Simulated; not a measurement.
# Pt2Ga3, a composed functional: a self-consistent calculation at fixed positions

Program: an electronic-structure code (development build), plane waves with its own PAW datasets. The cell matches entry 7221119 of the Crystallography Open Database, at 0.988 times its volume per atom.

## Input

Lengths are in Å, energies in eV and positions fractional. Keys for the starting density, mixing and convergence are left out.

```yaml
crystal:
  lattice:
    - [4.20269063, 0.0, 0.0]
    - [-2.10134531, 3.63963963, 0.0]
    - [0.0, 0.0, 5.14879397]
  atoms:
    - { symbol: Pt, position: [0.3333, 0.6667, 0.16] }
    - { symbol: Pt, position: [0.6667, 0.3333, 0.84] }
    - { symbol: Ga, position: [0.0, 0.0, 0.0] }
    - { symbol: Ga, position: [0.3333, 0.6667, 0.633] }
    - { symbol: Ga, position: [0.6667, 0.3333, 0.367] }
kpoints:
  mp_grid: { grid: [5, 5, 4], shift: [0.0, 0.0, 0.0] }
magnetization:
  spin_polarized: false
scf:
  occupations: { method: fermi_dirac }
  lower_state_search: "off"
hamiltonian:
  pseudopotentials: { kind: paw }
  xc:
    exchange: { pbe: { weight: 1.0, kappa: 1.087, mu: 0.128 } }
    correlation: lyp
basis:
  ecutwfc: 420
```

## Result

- Free energy: -35953.4233 eV per cell, -7190.6847 eV per atom (its zero depends on the PAW datasets)
- Energy extrapolated to zero smearing: -35953.4049 eV per cell
- Valence electrons: 75
- k-points at the start of the run: 33
- Spin: not polarised

Electrons near each atom are the smooth valence density's integral over a sphere (radii in Å: Pt 1.40, Ga 1.40). The spheres may overlap, only waves up to 11 Å⁻¹ are summed, and the values aren't ionic charges.

| Atom | Electrons |
|---|---|
| Pt 1 | 17.35 |
| Pt 2 | 17.35 |
| Ga 3 | 12.45 |
| Ga 4 | 12.32 |
| Ga 5 | 12.32 |

Long-wave Fourier components of the smooth valence density, as its integral over the cell times exp(-iG·r), in electrons:

| h k l | d, Å | Re | Im |
|---|---|---|---|
| 0 0 1 | 5.149 | 12.2 | 0.00 |
| 0 1 0 | 3.640 | -12.7 | 0.00 |
| 1 0 0 | 3.640 | -12.7 | 0.00 |
| 1 -1 0 | 3.640 | -12.7 | 0.00 |
| 0 1 1 | 2.972 | 13.6 | 0.00 |
| 0 1 -1 | 2.972 | 5.14 | 0.00 |
| 1 0 1 | 2.972 | 5.14 | 0.00 |
| 1 0 -1 | 2.972 | 13.6 | 0.00 |
| 1 -1 1 | 2.972 | 13.6 | 0.00 |
| 1 -1 -1 | 2.972 | 5.14 | 0.00 |
| 0 0 2 | 2.574 | -1.30 | 0.00 |
| 0 1 2 | 2.102 | 34.0 | 0.00 |
| 0 1 -2 | 2.102 | -12.2 | 0.00 |
| 1 0 2 | 2.102 | -12.2 | 0.00 |

This state isn't known to be the ground state.
